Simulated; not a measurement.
# F4S8, r2SCAN: a self-consistent calculation at fixed positions

Program: an electronic-structure code (development build), plane waves with its own PAW datasets. The cell is a known structure type with other elements put in, at an estimated volume, with no exact symmetry. It was generated, and needn't be a real material.

## Input

Lengths are in Å, energies in eV and positions fractional. Keys for the starting density, mixing and convergence are left out.

```yaml
crystal:
  lattice:
    - [5.34769115, 0.00330967, 0.01923228]
    - [0.00184126, 2.99652747, -0.00583166]
    - [0.0430747, -0.02347157, 12.1533697]
  atoms:
    - { symbol: F, position: [0.539919, 0.937763, 0.99435] }
    - { symbol: F, position: [0.426232, 0.469681, 0.488654] }
    - { symbol: F, position: [0.887061, 0.437864, 0.009225] }
    - { symbol: F, position: [0.092824, 0.981613, 0.518222] }
    - { symbol: S, position: [0.28174, 0.464651, 0.12012] }
    - { symbol: S, position: [0.701803, 0.96135, 0.580194] }
    - { symbol: S, position: [0.375511, 0.05392, 0.33214] }
    - { symbol: S, position: [0.619751, 0.478276, 0.847825] }
    - { symbol: S, position: [0.827889, 0.450126, 0.412155] }
    - { symbol: S, position: [0.157285, 0.973861, 0.885489] }
    - { symbol: S, position: [0.832273, 0.998053, 0.144555] }
    - { symbol: S, position: [0.222114, 0.62781, 0.64109] }
kpoints:
  mp_grid: { grid: [4, 6, 2], shift: [0.0, 0.5, 0.5] }
magnetization:
  spin_polarized: false
scf:
  occupations: { method: fermi_dirac }
  lower_state_search: "off"
hamiltonian:
  pseudopotentials: { kind: paw }
  xc: r2scan
basis:
  ecutwfc: 500
```

## Result

- Free energy: -10462.1119 eV per cell, -871.8427 eV per atom (its zero depends on the PAW datasets)
- Energy extrapolated to zero smearing: -10461.9405 eV per cell
- Valence electrons: 76
- k-points at the start of the run: 24
- Spin: not polarised

Electrons near each atom are the smooth valence density's integral over a sphere (radii in Å: F 0.96, S 1.32). The spheres may overlap, only waves up to 11 Å⁻¹ are summed, and the values aren't ionic charges.

| Atom | Electrons |
|---|---|
| F 1 | 6.59 |
| F 2 | 6.64 |
| F 3 | 6.60 |
| F 4 | 6.66 |
| S 5 | 4.75 |
| S 6 | 4.85 |
| S 7 | 4.76 |
| S 8 | 4.72 |
| S 9 | 4.85 |
| S 10 | 4.74 |
| S 11 | 4.76 |
| S 12 | 4.86 |

Long-wave Fourier components of the smooth valence density, as its integral over the cell times exp(-iG·r), in electrons:

| h k l | d, Å | Re | Im |
|---|---|---|---|
| 0 0 1 | 12.153 | -0.94 | -0.62 |
| 0 0 2 | 6.077 | 25.4 | -1.28 |
| 1 0 0 | 5.348 | -2.89 | -1.14 |
| 1 0 1 | 4.908 | 1.15 | 7.58 |
| 1 0 -1 | 4.882 | -0.86 | 7.58 |
| 0 0 3 | 4.051 | -3.76 | 1.79 |
| 1 0 2 | 4.029 | -0.77 | -2.12 |
| 1 0 -2 | 4.000 | 1.29 | 7.33 |
| 1 0 3 | 3.240 | 0.45 | 4.95 |
| 1 0 -3 | 3.218 | -4.23 | 5.15 |
| 0 0 4 | 3.038 | 5.86 | -2.76 |
| 0 1 0 | 2.997 | 0.77 | -0.12 |
| 0 1 -1 | 2.912 | 3.30 | -0.30 |
| 0 1 1 | 2.907 | -3.27 | -0.39 |

This state isn't known to be the ground state.
